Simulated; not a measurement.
# Ga3O11PN4Nb4, r2SCAN: a self-consistent calculation at fixed positions

Program: an electronic-structure code (development build), plane waves with its own PAW datasets. The cell is a stack of two films. It was generated, and needn't be a real material.

## Input

Lengths are in Å, energies in eV and positions fractional. Keys for the starting density, mixing and convergence are left out.

```yaml
crystal:
  lattice:
    - [7.454103, -0.015209, 0.007338]
    - [-0.322362, 5.079533, -0.002484]
    - [0.006957, -0.003117, 7.240057]
  atoms:
    - { symbol: Ga, position: [0.55764, 0.6006, 0.262463] }
    - { symbol: Ga, position: [0.395452, 0.043807, 0.081278] }
    - { symbol: Ga, position: [0.211121, 0.58784, 0.266674] }
    - { symbol: O, position: [0.068935, 0.340425, 0.148065] }
    - { symbol: O, position: [0.724891, 0.345249, 0.167911] }
    - { symbol: O, position: [0.891503, 0.008603, 0.294124] }
    - { symbol: O, position: [0.361508, 0.844986, 0.357089] }
    - { symbol: O, position: [0.209078, 0.880326, 0.078781] }
    - { symbol: O, position: [0.390547, 0.375967, 0.250657] }
    - { symbol: O, position: [0.56165, 0.85912, 0.074119] }
    - { symbol: P, position: [0.896233, 0.199021, 0.15813] }
    - { symbol: O, position: [0.438176, 0.907679, 0.65576] }
    - { symbol: O, position: [0.105938, 0.738132, 0.53144] }
    - { symbol: O, position: [0.777745, 0.748006, 0.687098] }
    - { symbol: O, position: [0.122547, 0.879248, 0.823503] }
    - { symbol: "N", position: [0.708255, 0.292366, 0.813353] }
    - { symbol: "N", position: [0.231571, 0.407587, 0.807021] }
    - { symbol: "N", position: [0.47897, 0.37482, 0.566225] }
    - { symbol: "N", position: [0.976585, 0.237823, 0.566442] }
    - { symbol: Nb, position: [0.219376, 0.091344, 0.618905] }
    - { symbol: Nb, position: [0.52241, 0.57143, 0.815107] }
    - { symbol: Nb, position: [0.972282, 0.545713, 0.77172] }
    - { symbol: Nb, position: [0.677001, 0.066638, 0.565934] }
kpoints:
  mp_grid: { grid: [3, 4, 3], shift: [0.5, 0.5, 0.5] }
magnetization:
  spin_polarized: false
scf:
  occupations: { method: fermi_dirac, width: 0.0374 }
  lower_state_search: "off"
hamiltonian:
  pseudopotentials: { kind: paw }
  xc: r2scan
basis:
  ecutwfc: 500
```

## Result

- Free energy: -38172.2909 eV per cell, -1659.6648 eV per atom (its zero depends on the PAW datasets)
- Energy extrapolated to zero smearing: -38172.2752 eV per cell
- Valence electrons: 182
- k-points at the start of the run: 18
- Spin: not polarised

Electrons near each atom are the smooth valence density's integral over a sphere (radii in Å: Ga 1.40, O 0.95, P 1.39, N 1.02, Nb 1.40). The spheres may overlap, only waves up to 11 Å⁻¹ are summed, and the values aren't ionic charges.

| Atom | Electrons |
|---|---|
| Ga 1 | 13.38 |
| Ga 2 | 14.31 |
| Ga 3 | 13.46 |
| O 4 | 6.08 |
| O 5 | 5.94 |
| O 6 | 6.03 |
| O 7 | 5.75 |
| O 8 | 5.88 |
| O 9 | 5.97 |
| O 10 | 5.93 |
| P 11 | 9.80 |
| O 12 | 5.83 |
| O 13 | 5.66 |
| O 14 | 5.81 |
| O 15 | 5.72 |
| N 16 | 4.83 |
| N 17 | 4.82 |
| N 18 | 4.79 |
| N 19 | 4.82 |
| Nb 20 | 11.79 |
| Nb 21 | 11.27 |
| Nb 22 | 11.54 |
| Nb 23 | 11.26 |

Long-wave Fourier components of the smooth valence density, as its integral over the cell times exp(-iG·r), in electrons:

| h k l | d, Å | Re | Im |
|---|---|---|---|
| 1 0 0 | 7.438 | -16.9 | -18.5 |
| 0 0 1 | 7.240 | -4.61 | -0.89 |
| 1 0 1 | 5.193 | -15.3 | 8.50 |
| 1 0 -1 | 5.183 | 3.89 | -15.0 |
| 0 1 0 | 5.079 | -1.13 | 6.57 |
| 1 -1 0 | 4.328 | -11.4 | 2.14 |
| 0 1 -1 | 4.160 | -5.57 | -3.41 |
| 0 1 1 | 4.156 | -5.63 | 3.54 |
| 1 1 0 | 4.072 | 7.92 | -11.0 |
| 2 0 0 | 3.719 | 4.19 | -10.2 |
| 1 -1 1 | 3.718 | 13.4 | -3.05 |
| 1 -1 -1 | 3.712 | -22.4 | -8.46 |
| 0 0 2 | 3.620 | -35.1 | -29.1 |
| 1 1 1 | 3.550 | -5.36 | -27.0 |

This state isn't known to be the ground state.
